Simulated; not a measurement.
# FeO3Ba, r2SCAN +U: a self-consistent calculation at fixed positions

Program: an electronic-structure code (development build), plane waves with its own PAW datasets. The cell is strained, with displaced atoms. It was generated, and needn't be a real material.

## Input

Lengths are in Å, energies in eV and positions fractional. Keys for the starting density, mixing and convergence are left out.

```yaml
crystal:
  lattice:
    - [4.036266, 0.034677, 0.026141]
    - [0.034677, 4.166466, 0.130473]
    - [0.026141, 0.130473, 4.094809]
  atoms:
    - { symbol: Fe, position: [0.472427, 0.499511, 0.492308] }
    - { symbol: O, position: [0.491067, 0.534295, 0.008261] }
    - { symbol: O, position: [0.004647, 0.513629, 0.516902] }
    - { symbol: O, position: [0.504815, 0.989388, 0.503124] }
    - { symbol: Ba, position: [0.006504, 0.003418, 0.989366] }
kpoints:
  mp_grid: { grid: [5, 4, 5], shift: [0.0, 0.5, 0.5] }
magnetization:
  spin_polarized: true
scf:
  occupations: { method: gaussian, width: 0.0698 }
hamiltonian:
  pseudopotentials: { kind: paw }
  xc: r2scan
  hubbard:
    projectors: all-electron-ortho-atomic
    sites: [{ species: Fe, l: d, u_eff: 5.37 }]
basis:
  ecutwfc: 500
```

## Result

- Free energy: -12156.2447 eV per cell, -2431.2489 eV per atom (its zero depends on the PAW datasets)
- Energy extrapolated to zero smearing: -12156.2426 eV per cell
- Valence electrons: 44
- k-points at the start of the run: 50
- Spin: collinear
- Total spin moment of the cell: about 4.1 μB

Electrons near each atom are the smooth valence density's integral over a sphere (radii in Å: Fe 1.40, O 0.95, Ba 1.40). The spheres may overlap, only waves up to 11 Å⁻¹ are summed, and the values aren't ionic charges. The spin moments are the program's own, from other spheres that don't overlap.

| Atom | Electrons | Spin moment, μB |
|---|---|---|
| Fe 1 | 15.53 | 3.84 |
| O 2 | 5.63 | -0.09 |
| O 3 | 5.66 | 0.00 |
| O 4 | 5.62 | -0.13 |
| Ba 5 | 7.38 | 0.00 |

Eigenvalues of the Hubbard occupation matrices (spin up; spin down):

- Fe 1 3d: 0.95 0.96 0.99 1.00 1.00; 0.09 0.11 0.12 0.22 0.24

Long-wave Fourier components of the smooth valence density, as its integral over the cell times exp(-iG·r), in electrons:

| h k l | d, Å | Re | Im |
|---|---|---|---|
| 0 1 0 | 4.160 | -12.4 | 1.78 |
| 0 0 1 | 4.088 | -12.5 | 0.12 |
| 1 0 0 | 4.036 | -12.3 | -2.70 |
| 0 1 1 | 3.012 | 10.0 | 0.86 |
| 1 1 0 | 2.920 | 9.46 | 1.37 |
| 1 0 1 | 2.890 | 9.33 | 2.86 |
| 1 -1 0 | 2.873 | 9.20 | 3.15 |
| 1 0 -1 | 2.855 | 9.37 | 0.15 |
| 0 1 -1 | 2.828 | 9.40 | -0.34 |
| 1 1 1 | 2.438 | 3.91 | -3.77 |
| 1 -1 -1 | 2.390 | 3.44 | 0.17 |
| 1 1 -1 | 2.319 | 3.36 | -1.66 |
| 1 -1 1 | 2.313 | 3.39 | -1.79 |
| 0 2 0 | 2.080 | 18.9 | -1.42 |

This state isn't known to be the ground state.
